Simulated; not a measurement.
# YbAs, PBE +U: a self-consistent calculation at fixed positions

Program: an electronic-structure code (development build), plane waves with its own PAW datasets. The cell is a known structure type with other elements put in, at an estimated volume. It was generated, and needn't be a real material.

## Input

Lengths are in Å, energies in eV and positions fractional. Keys for the starting density, mixing and convergence are left out.

```yaml
crystal:
  lattice:
    - [0.0, 2.89497099, 2.89497099]
    - [2.89497099, 0.0, 2.89497099]
    - [2.89497099, 2.89497099, 0.0]
  atoms:
    - { symbol: Yb, position: [0.0, 0.0, 0.0], spin: 1.0 }
    - { symbol: As, position: [0.5, 0.5, 0.5] }
kpoints:
  mp_grid: { grid: [5, 5, 5], shift: [0.0, 0.0, 0.0] }
magnetization:
  spin_polarized: true
scf:
  occupations: { method: fermi_dirac, width: 0.0744 }
hamiltonian:
  pseudopotentials: { kind: paw }
  xc: pbe
  hubbard:
    projectors: all-electron-ortho-atomic
    sites: [{ species: Yb, l: f, u_eff: 2.68 }]
basis:
  ecutwfc: 420
```

## Result

- Free energy: -18652.9682 eV per cell, -9326.4841 eV per atom (its zero depends on the PAW datasets)
- Energy extrapolated to zero smearing: -18652.9466 eV per cell
- Valence electrons: 39
- k-points at the start of the run: 63 (the crystal's symmetry wasn't imposed)
- Spin: collinear, with every site's spin moment under 0.01 μB

Electrons near each atom are the smooth valence density's integral over a sphere (radii in Å: Yb 1.40, As 1.40). The spheres may overlap, only waves up to 11 Å⁻¹ are summed, and the values aren't ionic charges.

| Atom | Electrons |
|---|---|
| Yb 1 | 22.06 |
| As 2 | 14.13 |

Eigenvalues of the Hubbard occupation matrices (spin up; spin down):

- Yb 1 4f: 0.96 0.96 0.96 0.98 0.98 0.98 1.00; 0.96 0.96 0.96 0.98 0.98 0.98 1.00

Long-wave Fourier components of the smooth valence density, as its integral over the cell times exp(-iG·r), in electrons:

| h k l | d, Å | Re | Im |
|---|---|---|---|
| 0 0 1 | 3.343 | 6.64 | 0.00 |
| 0 1 0 | 3.343 | 6.64 | 0.00 |
| 1 0 0 | 3.343 | 6.64 | 0.00 |
| 1 1 1 | 3.343 | 6.64 | 0.00 |
| 0 1 1 | 2.895 | 25.9 | 0.00 |
| 1 0 1 | 2.895 | 25.9 | 0.00 |
| 1 1 0 | 2.895 | 25.9 | 0.00 |
| 0 1 -1 | 2.047 | 19.5 | 0.00 |
| 1 0 -1 | 2.047 | 19.5 | 0.00 |
| 1 1 2 | 2.047 | 19.5 | 0.00 |
| 1 2 1 | 2.047 | 19.5 | 0.00 |
| 1 -1 0 | 2.047 | 19.5 | 0.00 |
| 2 1 1 | 2.047 | 19.5 | 0.00 |
| 0 1 2 | 1.746 | 4.02 | 0.00 |

This state isn't known to be the ground state.
